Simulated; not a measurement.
# Er10Ge6, PBE: a self-consistent calculation at fixed positions

Program: an electronic-structure code (development build), plane waves with its own PAW datasets. The cell is a known structure type with other elements put in, then strained and with its atoms displaced. It was generated, and needn't be a real material.

## Input

Lengths are in Å, energies in eV and positions fractional. Keys for the starting density, mixing and convergence are left out.

```yaml
crystal:
  lattice:
    - [4.097694, 7.123037, 0.03785]
    - [-4.129994, 7.141686, -0.003772]
    - [0.029677, 0.014028, 5.991545]
  atoms:
    - { symbol: Er, position: [0.337739, 0.328704, 0.992058] }
    - { symbol: Er, position: [0.666663, 0.674234, 0.500246] }
    - { symbol: Er, position: [0.674076, 0.65568, 0.999132] }
    - { symbol: Er, position: [0.339974, 0.333701, 0.503165] }
    - { symbol: Ge, position: [0.616438, 0.380477, 0.249572] }
    - { symbol: Ge, position: [0.614812, 0.996574, 0.753742] }
    - { symbol: Ge, position: [0.001427, 0.61987, 0.270426] }
    - { symbol: Ge, position: [0.393714, 0.595691, 0.757951] }
    - { symbol: Ge, position: [0.387136, 0.997786, 0.249301] }
    - { symbol: Ge, position: [0.000136, 0.390163, 0.753947] }
    - { symbol: Er, position: [0.253968, 0.751177, 0.246679] }
    - { symbol: Er, position: [0.250662, 0.004607, 0.743061] }
    - { symbol: Er, position: [0.009471, 0.245661, 0.25448] }
    - { symbol: Er, position: [0.746902, 0.253444, 0.759638] }
    - { symbol: Er, position: [0.74486, 0.001021, 0.24515] }
    - { symbol: Er, position: [0.996743, 0.762306, 0.74587] }
kpoints:
  mp_grid: { grid: [3, 3, 3], shift: [0.5, 0.5, 0.5] }
magnetization:
  spin_polarized: false
scf:
  occupations: { method: fermi_dirac }
  lower_state_search: "off"
hamiltonian:
  pseudopotentials: { kind: paw }
  xc: pbe
basis:
  ecutwfc: 420
```

## Result

- Free energy: -146639.9919 eV per cell, -9164.9995 eV per atom (its zero depends on the PAW datasets)
- Energy extrapolated to zero smearing: -146637.4471 eV per cell
- Valence electrons: 304
- k-points at the start of the run: 14
- Spin: not polarised

Electrons near each atom are the smooth valence density's integral over a sphere (radii in Å: Er 1.40, Ge 1.40). The spheres may overlap, only waves up to 11 Å⁻¹ are summed, and the values aren't ionic charges.

| Atom | Electrons |
|---|---|
| Er 1 | 20.19 |
| Er 2 | 20.17 |
| Er 3 | 20.17 |
| Er 4 | 20.18 |
| Ge 5 | 13.16 |
| Ge 6 | 13.22 |
| Ge 7 | 13.16 |
| Ge 8 | 13.17 |
| Ge 9 | 13.19 |
| Ge 10 | 13.18 |
| Er 11 | 20.10 |
| Er 12 | 20.09 |
| Er 13 | 20.10 |
| Er 14 | 20.11 |
| Er 15 | 20.11 |
| Er 16 | 20.10 |

Long-wave Fourier components of the smooth valence density, as its integral over the cell times exp(-iG·r), in electrons:

| h k l | d, Å | Re | Im |
|---|---|---|---|
| 0 1 0 | 7.141 | -11.9 | -1.75 |
| 1 1 0 | 7.132 | -13.6 | 1.59 |
| 1 0 0 | 7.113 | -15.6 | 1.01 |
| 0 0 1 | 5.991 | -0.03 | 1.54 |
| 1 0 1 | 4.607 | -2.89 | 1.79 |
| 0 1 -1 | 4.604 | -3.08 | -0.89 |
| 1 1 1 | 4.598 | 1.18 | -0.85 |
| 1 1 -1 | 4.577 | 4.99 | -0.66 |
| 0 1 1 | 4.576 | 1.24 | -4.89 |
| 1 0 -1 | 4.558 | -1.14 | 2.54 |
| 1 2 0 | 4.125 | 0.86 | -0.78 |
| 1 -1 0 | 4.114 | 7.39 | -3.75 |
| 2 1 0 | 4.109 | 1.43 | -2.91 |
| 0 2 0 | 3.571 | -35.7 | 2.07 |

This state isn't known to be the ground state.
